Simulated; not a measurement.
# Ge4Ag4Ho3, PBE: a self-consistent calculation at fixed positions

Program: an electronic-structure code (development build), plane waves with its own PAW datasets. The cell is a known structure type with other elements put in, then strained and with its atoms displaced. It was generated, and needn't be a real material.

## Input

Lengths are in Å, energies in eV and positions fractional. Keys for the starting density, mixing and convergence are left out.

```yaml
crystal:
  lattice:
    - [-0.002878, 0.042689, 4.345001]
    - [0.017175, -6.970234, -0.067812]
    - [7.273333, 3.445816, -2.143374]
  atoms:
    - { symbol: Ge, position: [0.492553, 0.769503, 0.986735] }
    - { symbol: Ge, position: [0.532393, 0.231002, 0.003751] }
    - { symbol: Ag, position: [0.339451, 0.121329, 0.665208] }
    - { symbol: Ag, position: [0.723046, 0.877928, 0.367436] }
    - { symbol: Ag, position: [0.370325, 0.504445, 0.678323] }
    - { symbol: Ag, position: [0.667351, 0.461604, 0.358895] }
    - { symbol: Ho, position: [0.103226, 0.112228, 0.257872] }
    - { symbol: Ho, position: [0.915441, 0.872415, 0.749957] }
    - { symbol: Ho, position: [0.937216, 0.503549, 0.000785] }
    - { symbol: Ge, position: [0.158538, 0.693918, 0.385124] }
    - { symbol: Ge, position: [0.803484, 0.296735, 0.56398] }
kpoints:
  mp_grid: { grid: [4, 3, 3], shift: [0.0, 0.0, 0.5] }
magnetization:
  spin_polarized: false
scf:
  occupations: { method: fermi_dirac }
  lower_state_search: "off"
hamiltonian:
  pseudopotentials: { kind: paw }
  xc: pbe
basis:
  ecutwfc: 420
```

## Result

- Free energy: -81495.7972 eV per cell, -7408.7088 eV per atom (its zero depends on the PAW datasets)
- Energy extrapolated to zero smearing: -81494.7503 eV per cell
- Valence electrons: 195
- k-points at the start of the run: 19
- Spin: not polarised

Electrons near each atom are the smooth valence density's integral over a sphere (radii in Å: Ge 1.40, Ag 1.40, Ho 1.40). The spheres may overlap, only waves up to 11 Å⁻¹ are summed, and the values aren't ionic charges.

| Atom | Electrons |
|---|---|
| Ge 1 | 13.08 |
| Ge 2 | 13.07 |
| Ag 3 | 18.25 |
| Ag 4 | 18.30 |
| Ag 5 | 18.36 |
| Ag 6 | 18.33 |
| Ho 7 | 18.93 |
| Ho 8 | 18.92 |
| Ho 9 | 19.10 |
| Ge 10 | 13.12 |
| Ge 11 | 13.21 |

Long-wave Fourier components of the smooth valence density, as its integral over the cell times exp(-iG·r), in electrons:

| h k l | d, Å | Re | Im |
|---|---|---|---|
| 0 0 1 | 7.280 | -17.0 | 1.54 |
| 0 1 0 | 6.298 | -5.55 | -2.08 |
| 0 1 -1 | 6.274 | -7.49 | 4.14 |
| 1 0 -1 | 4.165 | -14.9 | 9.71 |
| 1 0 0 | 4.162 | 0.92 | 11.9 |
| 0 1 1 | 3.992 | -3.66 | 2.72 |
| 0 1 -2 | 3.974 | 1.53 | -1.35 |
| 1 -1 0 | 3.720 | 14.0 | -16.4 |
| 1 1 -1 | 3.655 | 5.31 | -4.69 |
| 0 0 2 | 3.640 | -4.97 | 10.0 |
| 0 2 -1 | 3.485 | 2.58 | -7.62 |
| 1 -1 -1 | 3.317 | -17.2 | -5.29 |
| 1 -1 1 | 3.307 | -12.2 | 2.75 |
| 1 1 0 | 3.268 | 2.48 | 1.27 |

This state isn't known to be the ground state.
